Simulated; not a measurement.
# BaSm2NiO5, PBE +U: a self-consistent calculation at fixed positions

Program: an electronic-structure code (development build), plane waves with its own PAW datasets. The cell is strained, with displaced atoms. It was generated, and needn't be a real material.

## Input

Lengths are in Å, energies in eV and positions fractional. Keys for the starting density, mixing and convergence are left out.

```yaml
crystal:
  lattice:
    - [0.021278, 6.036976, -0.002012]
    - [3.914137, 0.013785, -0.000444]
    - [1.968382, 3.02736, -5.928436]
  atoms:
    - { symbol: Ba, position: [0.01128, 0.000357, 0.997652] }
    - { symbol: Sm, position: [0.704963, 0.206663, 0.59799] }
    - { symbol: Sm, position: [0.29551, 0.824065, 0.40845] }
    - { symbol: Ni, position: [0.494685, 0.495188, 0.998816] }
    - { symbol: O, position: [0.124136, 0.351422, 0.290562] }
    - { symbol: O, position: [0.606981, 0.356859, 0.272719] }
    - { symbol: O, position: [0.882548, 0.64133, 0.695713] }
    - { symbol: O, position: [0.421952, 0.65767, 0.704789] }
    - { symbol: O, position: [0.508715, 0.975013, 0.999305] }
  symmetry: { detect: false, time_reversal: true }
kpoints:
  mp_grid: { grid: [4, 5, 3], shift: [0.0, 0.0, 0.5] }
magnetization:
  spin_polarized: true
scf:
  occupations: { method: fermi_dirac }
  lower_state_search: "off"
hamiltonian:
  pseudopotentials: { kind: paw }
  xc: pbe
  hubbard:
    projectors: all-electron-ortho-atomic
    sites:
      - { species: Ni, l: d, u_eff: 4.95 }
      - { species: Sm, l: f, u_eff: 2.55 }
basis:
  ecutwfc: 420
```

## Result

- Free energy: -31122.5965 eV per cell, -3458.0663 eV per atom (its zero depends on the PAW datasets)
- Energy extrapolated to zero smearing: -31122.5826 eV per cell
- Valence electrons: 90
- k-points at the start of the run: 31
- Spin: collinear
- Total spin moment of the cell: about 12.0 μB

Electrons near each atom are the smooth valence density's integral over a sphere (radii in Å: Ba 1.40, Sm 1.40, Ni 1.38, O 0.95). The spheres may overlap, only waves up to 11 Å⁻¹ are summed, and the values aren't ionic charges. The spin moments are the program's own, from other spheres that don't overlap.

| Atom | Electrons | Spin moment, μB |
|---|---|---|
| Ba 1 | 7.34 | 0.00 |
| Sm 2 | 13.65 | 4.95 |
| Sm 3 | 13.64 | 4.95 |
| Ni 4 | 17.64 | 1.60 |
| O 5 | 5.62 | 0.00 |
| O 6 | 5.59 | -0.01 |
| O 7 | 5.62 | 0.00 |
| O 8 | 5.62 | 0.00 |
| O 9 | 5.73 | 0.01 |

Long-wave Fourier components of the smooth valence density, as its integral over the cell times exp(-iG·r), in electrons:

| h k l | d, Å | Re | Im |
|---|---|---|---|
| 0 0 1 | 5.927 | 1.87 | 0.35 |
| 1 0 1 | 5.381 | -24.5 | -0.96 |
| 1 0 0 | 5.378 | -23.3 | 0.02 |
| 0 1 1 | 3.717 | -13.0 | -0.79 |
| 0 1 0 | 3.716 | -9.70 | -0.25 |
| 1 0 2 | 3.307 | 3.21 | -1.13 |
| 1 0 -1 | 3.305 | 0.61 | 0.10 |
| 1 1 1 | 3.295 | -2.76 | 2.44 |
| 1 -1 0 | 3.274 | -4.11 | -1.04 |
| 2 0 1 | 3.018 | 20.9 | 0.68 |
| 0 0 2 | 2.964 | 12.0 | -1.71 |
| 1 1 2 | 2.881 | 25.2 | -0.90 |
| 1 1 0 | 2.879 | 24.5 | -2.28 |
| 1 -1 1 | 2.866 | 24.3 | 1.59 |

This state isn't known to be the ground state. An open f shell has many self-consistent states, and a run often ends in a higher one.
